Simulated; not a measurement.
# LuFe2O4, LDA with spin-orbit coupling: a self-consistent calculation at fixed positions

Program: an electronic-structure code (development build), plane waves with its own PAW datasets. The cell matches entry 9007824 of the Crystallography Open Database, at 1.011 times its volume per atom.

## Input

Lengths are in Å, energies in eV and positions fractional. Keys for the starting density, mixing and convergence are left out.

```yaml
crystal:
  lattice:
    - [3.453178, 0.0, 0.0]
    - [-1.726589, 2.990543, 0.0]
    - [0.0, -1.993692, 8.457476]
  atoms:
    - { symbol: Lu, position: [0.0, 0.0, 0.0] }
    - { symbol: Fe, position: [0.21518, 0.43036, 0.64554], spin: 4, spin_axis: [0.0, -0.22944, 0.97332] }
    - { symbol: Fe, position: [0.78482, 0.56964, 0.35446], spin: -4, spin_axis: [0.0, -0.22944, 0.97332] }
    - { symbol: O, position: [0.1281, 0.2562, 0.3843] }
    - { symbol: O, position: [0.8719, 0.7438, 0.6157] }
    - { symbol: O, position: [0.2926, 0.5852, 0.8778] }
    - { symbol: O, position: [0.7074, 0.4148, 0.1222] }
kpoints:
  mp_grid: { grid: [6, 6, 2], shift: [0.0, 0.5, 0.5] }
magnetization:
  noncollinear: true
  spin_orbit: true
scf:
  occupations: { method: fermi_dirac }
hamiltonian:
  pseudopotentials: { kind: paw_fr }
  xc: lda
basis:
  ecutwfc: 420
```

## Result

- Free energy: -25573.8932 eV per cell, -3653.4133 eV per atom (its zero depends on the PAW datasets)
- Energy extrapolated to zero smearing: -25573.8214 eV per cell
- Valence electrons: 81
- k-points at the start of the run: 36
- Spin: spinor wavefunctions
- Total spin moment of the cell: about (0.0, 0.0, 0.0) μB

Electrons near each atom are the smooth valence density's integral over a sphere (radii in Å: Lu 1.40, Fe 1.40, O 0.95). The spheres may overlap, only waves up to 11 Å⁻¹ are summed, and the values aren't ionic charges. The spin moments are the program's own, under a smooth weight round each atom that overlaps its neighbours', so an atom can show some of a neighbour's spin and they needn't add up to the total.

| Atom | Electrons | Spin moment (x, y, z), μB |
|---|---|---|
| Lu 1 | 23.11 | 0.00, 0.00, 0.00 |
| Fe 2 | 15.70 | 0.00, 0.04, 3.56 |
| Fe 3 | 15.70 | 0.00, -0.04, -3.56 |
| O 4 | 5.65 | 0.00, -0.01, -0.57 |
| O 5 | 5.65 | 0.00, 0.01, 0.57 |
| O 6 | 5.71 | 0.00, 0.00, 0.25 |
| O 7 | 5.71 | 0.00, 0.00, -0.25 |

Long-wave Fourier components of the smooth valence density, as its integral over the cell times exp(-iG·r), in electrons:

| h k l | d, Å | Re | Im |
|---|---|---|---|
| 0 0 1 | 8.457 | 4.74 | 0.00 |
| 0 0 2 | 4.229 | 15.1 | 0.00 |
| 0 1 -1 | 2.970 | 25.8 | 0.00 |
| 1 0 0 | 2.970 | 25.8 | 0.00 |
| 1 -1 0 | 2.970 | 25.8 | 0.00 |
| 0 1 0 | 2.911 | -11.1 | 0.00 |
| 1 0 -1 | 2.911 | -11.1 | 0.00 |
| 1 -1 1 | 2.911 | -11.1 | 0.00 |
| 0 0 3 | 2.819 | 35.8 | 0.00 |
| 0 1 -2 | 2.705 | 25.5 | 0.00 |
| 1 0 1 | 2.705 | 25.5 | 0.00 |
| 1 -1 -1 | 2.705 | 25.5 | 0.00 |
| 0 1 1 | 2.576 | 21.0 | 0.00 |
| 1 0 -2 | 2.576 | 21.0 | 0.00 |

This state isn't known to be the ground state.
